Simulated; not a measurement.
# Tl2Au2As2Se6, r2SCAN: a self-consistent calculation at fixed positions

Program: an electronic-structure code (development build), plane waves with its own PAW datasets. The cell is a known structure type with other elements put in, at an estimated volume, with no exact symmetry. It was generated, and needn't be a real material.

## Input

Lengths are in Å, energies in eV and positions fractional. Keys for the starting density, mixing and convergence are left out.

```yaml
crystal:
  lattice:
    - [6.32305986, 3.67411186, 0.07558397]
    - [6.23310151, -3.52048885, 0.07521165]
    - [-2.1202782, -3.62198201, -7.36900363]
  atoms:
    - { symbol: Tl, position: [0.071832, 0.255491, 0.783269] }
    - { symbol: Tl, position: [0.946886, 0.723628, 0.230789] }
    - { symbol: Au, position: [0.205141, 0.776825, 0.982149] }
    - { symbol: Au, position: [0.757586, 0.22997, 0.007505] }
    - { symbol: As, position: [0.391991, 0.022377, 0.365719] }
    - { symbol: As, position: [0.629966, 0.976502, 0.631607] }
    - { symbol: Se, position: [0.402367, 0.218672, 0.177333] }
    - { symbol: Se, position: [0.573807, 0.75851, 0.823398] }
    - { symbol: Se, position: [0.975292, 0.785082, 0.656683] }
    - { symbol: Se, position: [0.558544, 0.673543, 0.325175] }
    - { symbol: Se, position: [0.994541, 0.21116, 0.313577] }
    - { symbol: Se, position: [0.473435, 0.316027, 0.673342] }
kpoints:
  mp_grid: { grid: [4, 3, 3], shift: [0.5, 0.5, 0.5] }
magnetization:
  spin_polarized: false
scf:
  occupations: { method: fermi_dirac }
  lower_state_search: "off"
hamiltonian:
  pseudopotentials: { kind: paw }
  xc: r2scan
basis:
  ecutwfc: 500
```

## Result

- Free energy: -91841.3700 eV per cell, -7653.4475 eV per atom (its zero depends on the PAW datasets)
- Energy extrapolated to zero smearing: -91841.3685 eV per cell
- Valence electrons: 190
- k-points at the start of the run: 18
- Spin: not polarised

Electrons near each atom are the smooth valence density's integral over a sphere (radii in Å: Tl 1.40, Au 1.40, As 1.40, Se 1.40). The spheres may overlap, only waves up to 11 Å⁻¹ are summed, and the values aren't ionic charges.

| Atom | Electrons |
|---|---|
| Tl 1 | 11.15 |
| Tl 2 | 11.13 |
| Au 3 | 17.73 |
| Au 4 | 17.86 |
| As 5 | 14.90 |
| As 6 | 15.00 |
| Se 7 | 15.12 |
| Se 8 | 14.85 |
| Se 9 | 15.30 |
| Se 10 | 15.05 |
| Se 11 | 15.16 |
| Se 12 | 15.17 |

Long-wave Fourier components of the smooth valence density, as its integral over the cell times exp(-iG·r), in electrons:

| h k l | d, Å | Re | Im |
|---|---|---|---|
| 0 0 1 | 7.343 | 5.52 | -0.62 |
| 1 0 -1 | 6.072 | 20.5 | -2.14 |
| 1 1 0 | 6.021 | -6.30 | 2.03 |
| 0 1 0 | 5.954 | 26.6 | -0.19 |
| 1 1 -1 | 5.476 | 54.4 | -6.19 |
| 1 0 0 | 5.464 | -17.5 | 4.39 |
| 0 1 1 | 5.375 | -19.9 | -3.15 |
| 1 0 -2 | 4.158 | -3.72 | 1.85 |
| 0 1 -1 | 4.121 | 3.55 | -2.43 |
| 1 1 1 | 4.120 | 8.72 | 1.31 |
| 0 0 2 | 3.672 | -33.1 | 0.52 |
| 2 1 -1 | 3.656 | -13.4 | 13.3 |
| 1 1 -2 | 3.623 | -31.0 | 4.43 |
| 1 0 1 | 3.605 | -1.69 | -5.31 |

This state isn't known to be the ground state.
